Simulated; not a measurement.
# Au2Rb2Se2, r2SCAN: a self-consistent calculation at fixed positions

Program: an electronic-structure code (development build), plane waves with its own PAW datasets. The cell is strained, with displaced atoms. It was generated, and needn't be a real material.

## Input

Lengths are in Å, energies in eV and positions fractional. Keys for the starting density, mixing and convergence are left out.

```yaml
crystal:
  lattice:
    - [3.347759, 4.08478, -0.000852]
    - [3.393053, -4.121648, -0.03807]
    - [0.038704, -0.030125, -6.62574]
  atoms:
    - { symbol: Au, position: [0.016894, 0.00986, 0.977669] }
    - { symbol: Au, position: [0.990518, 0.000114, 0.496061] }
    - { symbol: Rb, position: [0.391138, 0.645687, 0.735338] }
    - { symbol: Rb, position: [0.619329, 0.36904, 0.26391] }
    - { symbol: Se, position: [0.776056, 0.150434, 0.770739] }
    - { symbol: Se, position: [0.221419, 0.770835, 0.218043] }
kpoints:
  mp_grid: { grid: [4, 4, 3], shift: [0.5, 0.0, 0.5] }
magnetization:
  spin_polarized: false
scf:
  occupations: { method: fermi_dirac }
  lower_state_search: "off"
hamiltonian:
  pseudopotentials: { kind: paw }
  xc: r2scan
basis:
  ecutwfc: 500
```

## Result

- Free energy: -43843.0047 eV per cell, -7307.1674 eV per atom (its zero depends on the PAW datasets)
- Energy extrapolated to zero smearing: -43843.0047 eV per cell
- Valence electrons: 88
- k-points at the start of the run: 24
- Spin: not polarised

Electrons near each atom are the smooth valence density's integral over a sphere (radii in Å: Au 1.40, Rb 1.40, Se 1.40). The spheres may overlap, only waves up to 11 Å⁻¹ are summed, and the values aren't ionic charges.

| Atom | Electrons |
|---|---|
| Au 1 | 18.25 |
| Au 2 | 17.88 |
| Rb 3 | 7.49 |
| Rb 4 | 7.47 |
| Se 5 | 15.70 |
| Se 6 | 15.13 |

Long-wave Fourier components of the smooth valence density, as the integral over the cell of the density times exp(-iG·r), in electrons:

| h k l | d, Å | Re | Im |
|---|---|---|---|
| 0 0 1 | 6.625 | 3.36 | 2.09 |
| 0 1 0 | 5.237 | 33.6 | 1.97 |
| 1 0 0 | 5.181 | 26.7 | -0.40 |
| 0 1 1 | 4.138 | 16.2 | 8.17 |
| 1 -1 0 | 4.103 | 7.32 | 5.49 |
| 1 0 1 | 4.088 | -16.0 | -2.03 |
| 0 1 -1 | 4.079 | -12.6 | -7.61 |
| 1 0 -1 | 4.075 | 18.6 | -4.53 |
| 1 -1 -1 | 3.502 | 18.2 | -5.25 |
| 1 -1 1 | 3.474 | -25.0 | 3.20 |
| 1 1 0 | 3.370 | 56.7 | 3.60 |
| 0 0 2 | 3.313 | -6.33 | 2.56 |
| 1 1 1 | 3.018 | -0.37 | -1.56 |
| 1 1 -1 | 2.990 | 5.09 | -2.09 |

This state isn't known to be the ground state.
